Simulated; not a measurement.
# Hf2Si2S2, PBE: a self-consistent calculation at fixed positions

Program: an electronic-structure code (development build), plane waves with its own PAW datasets. The cell is a known structure type with other elements put in, then strained and with its atoms displaced. It was generated, and needn't be a real material.

## Input

Lengths are in Å, energies in eV and positions fractional. Keys for the starting density, mixing and convergence are left out.

```yaml
crystal:
  lattice:
    - [3.574788, -0.162209, -0.092782]
    - [-0.162209, 3.450967, 0.000681]
    - [-0.212657, 0.001561, 8.491627]
  atoms:
    - { symbol: Hf, position: [0.998605, 0.508691, 0.255253] }
    - { symbol: Hf, position: [0.521575, 0.985445, 0.744654] }
    - { symbol: Si, position: [0.008613, 0.003897, 0.000368] }
    - { symbol: Si, position: [0.515422, 0.473882, 0.005717] }
    - { symbol: S, position: [0.984479, 0.503061, 0.607929] }
    - { symbol: S, position: [0.493889, 0.968033, 0.382646] }
kpoints:
  mp_grid: { grid: [5, 5, 2], shift: [0.0, 0.5, 0.5] }
magnetization:
  spin_polarized: false
scf:
  occupations: { method: fermi_dirac }
  lower_state_search: "off"
hamiltonian:
  pseudopotentials: { kind: paw }
  xc: pbe
basis:
  ecutwfc: 420
```

## Result

- Free energy: -34524.4376 eV per cell, -5754.0729 eV per atom (its zero depends on the PAW datasets)
- Energy extrapolated to zero smearing: -34524.4217 eV per cell
- Valence electrons: 72
- k-points at the start of the run: 25
- Spin: not polarised

Electrons near each atom are the smooth valence density's integral over a sphere (radii in Å: Hf 1.40, Si 1.40, S 1.32). The spheres may overlap, only waves up to 11 Å⁻¹ are summed, and the values aren't ionic charges.

| Atom | Electrons |
|---|---|
| Hf 1 | 24.02 |
| Hf 2 | 23.93 |
| Si 3 | 3.74 |
| Si 4 | 3.74 |
| S 5 | 5.39 |
| S 6 | 5.43 |

Long-wave Fourier components of the smooth valence density, as the integral over the cell of the density times exp(-iG·r), in electrons:

| h k l | d, Å | Re | Im |
|---|---|---|---|
| 0 0 1 | 8.483 | -2.96 | -0.38 |
| 0 0 2 | 4.242 | -35.9 | -0.12 |
| 1 0 0 | 3.560 | 0.18 | 3.06 |
| 0 1 0 | 3.440 | -0.11 | 3.18 |
| 1 0 -1 | 3.344 | 2.54 | 32.7 |
| 1 0 1 | 3.224 | -2.66 | -32.4 |
| 0 1 -1 | 3.191 | 0.46 | -33.1 |
| 0 1 1 | 3.184 | -0.14 | 31.4 |
| 0 0 3 | 2.828 | 7.39 | 0.13 |
| 1 0 -2 | 2.798 | -0.37 | 0.17 |
| 0 1 -2 | 2.676 | 0.18 | -4.60 |
| 0 1 2 | 2.668 | -0.54 | -0.33 |
| 1 0 2 | 2.661 | 0.54 | -4.28 |
| 1 -1 0 | 2.596 | -33.4 | 2.42 |

This state isn't known to be the ground state.
